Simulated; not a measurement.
# AuBr, r2SCAN: a self-consistent calculation at fixed positions

Program: an electronic-structure code (development build), plane waves with its own PAW datasets. The cell is a known structure type with other elements put in, at an estimated volume. It was generated, and needn't be a real material.

## Input

Lengths are in Å, energies in eV and positions fractional. Keys for the starting density, mixing and convergence are left out.

```yaml
crystal:
  lattice:
    - [0.0, 2.903266, 2.903266]
    - [2.903266, 0.0, 2.903266]
    - [2.903266, 2.903266, 0.0]
  atoms:
    - { symbol: Au, position: [0.0, 0.0, 0.0] }
    - { symbol: Br, position: [0.5, 0.5, 0.5] }
kpoints:
  mp_grid: { grid: [5, 5, 5], shift: [0.0, 0.0, 0.0] }
magnetization:
  spin_polarized: false
scf:
  occupations: { method: fermi_dirac, width: 0.0203 }
  lower_state_search: "off"
hamiltonian:
  pseudopotentials: { kind: paw }
  xc: r2scan
basis:
  ecutwfc: 500
```

## Result

- Free energy: -15955.9933 eV per cell, -7977.9966 eV per atom (its zero depends on the PAW datasets)
- Energy extrapolated to zero smearing: -15955.9926 eV per cell
- Valence electrons: 26
- k-points at the start of the run: 10
- Spin: not polarised

Electrons near each atom are the smooth valence density's integral over a sphere (radii in Å: Au 1.40, Br 1.40). The spheres may overlap, only waves up to 11 Å⁻¹ are summed, and the values aren't ionic charges.

| Atom | Electrons |
|---|---|
| Au 1 | 17.63 |
| Br 2 | 6.03 |

Long-wave Fourier components of the smooth valence density, as the integral over the cell of the density times exp(-iG·r), in electrons:

| h k l | d, Å | Re | Im |
|---|---|---|---|
| 0 0 1 | 3.352 | 9.45 | 0.00 |
| 0 1 0 | 3.352 | 9.45 | 0.00 |
| 1 0 0 | 3.352 | 9.45 | 0.00 |
| 1 1 1 | 3.352 | 9.45 | 0.00 |
| 0 1 1 | 2.903 | 14.1 | 0.00 |
| 1 0 1 | 2.903 | 14.1 | 0.00 |
| 1 1 0 | 2.903 | 14.1 | 0.00 |
| 0 1 -1 | 2.053 | 8.37 | 0.00 |
| 1 0 -1 | 2.053 | 8.37 | 0.00 |
| 1 1 2 | 2.053 | 8.37 | 0.00 |
| 1 2 1 | 2.053 | 8.37 | 0.00 |
| 1 -1 0 | 2.053 | 8.37 | 0.00 |
| 2 1 1 | 2.053 | 8.37 | 0.00 |
| 0 1 2 | 1.751 | 5.34 | 0.00 |

This state isn't known to be the ground state.
